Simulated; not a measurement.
# B2Ni2Er, r2SCAN: a self-consistent calculation at fixed positions

Program: an electronic-structure code (development build), plane waves with its own PAW datasets. The cell is a known structure type with other elements put in, at an estimated volume. It was generated, and needn't be a real material.

## Input

Lengths are in Å, energies in eV and positions fractional. Keys for the starting density, mixing and convergence are left out.

```yaml
crystal:
  lattice:
    - [0.0, 3.642535, 0.0]
    - [3.642535, 0.0, 0.0]
    - [1.821267, 1.821267, -4.428408]
  atoms:
    - { symbol: B, position: [0.375, 0.375, 0.25] }
    - { symbol: B, position: [0.625, 0.625, 0.75] }
    - { symbol: Ni, position: [0.75, 0.25, 0.5] }
    - { symbol: Ni, position: [0.25, 0.75, 0.5] }
    - { symbol: Er, position: [0.0, 0.0, 0.0] }
kpoints:
  mp_grid: { grid: [5, 5, 4], shift: [0.0, 0.0, 0.0] }
magnetization:
  spin_polarized: false
scf:
  occupations: { method: fermi_dirac }
  lower_state_search: standard
hamiltonian:
  pseudopotentials: { kind: paw }
  xc: r2scan
basis:
  ecutwfc: 500
```

## Result

- Free energy: -24102.3925 eV per cell, -4820.4785 eV per atom (its zero depends on the PAW datasets)
- Energy extrapolated to zero smearing: -24102.1867 eV per cell
- Valence electrons: 64
- k-points at the start of the run: 51 (the crystal's symmetry wasn't imposed)
- Spin: not polarised

Electrons near each atom are the smooth valence density's integral over a sphere (radii in Å: B 1.15, Ni 1.38, Er 1.40). The spheres may overlap, only waves up to 11 Å⁻¹ are summed, and the values aren't ionic charges.

| Atom | Electrons |
|---|---|
| B 1 | 2.77 |
| B 2 | 2.77 |
| Ni 3 | 18.18 |
| Ni 4 | 18.18 |
| Er 5 | 20.09 |

Long-wave Fourier components of the smooth valence density, as its integral over the cell times exp(-iG·r), in electrons:

| h k l | d, Å | Re | Im |
|---|---|---|---|
| 0 0 1 | 4.428 | -13.7 | 0.00 |
| 0 1 0 | 3.369 | 13.3 | 0.00 |
| 1 0 0 | 3.369 | 13.3 | 0.00 |
| 0 1 1 | 3.369 | 13.3 | 0.00 |
| 1 0 1 | 3.369 | 13.3 | 0.00 |
| 1 -1 0 | 2.576 | -10.1 | 0.00 |
| 1 1 1 | 2.576 | -10.1 | 0.00 |
| 0 1 -1 | 2.293 | 12.8 | 0.00 |
| 1 0 -1 | 2.293 | 12.8 | 0.00 |
| 0 1 2 | 2.293 | 12.8 | 0.00 |
| 1 0 2 | 2.293 | 12.8 | 0.00 |
| 1 1 0 | 2.227 | 34.2 | 0.00 |
| 1 -1 1 | 2.227 | 34.2 | 0.00 |
| 1 -1 -1 | 2.227 | 34.2 | 0.00 |

This state isn't known to be the ground state.
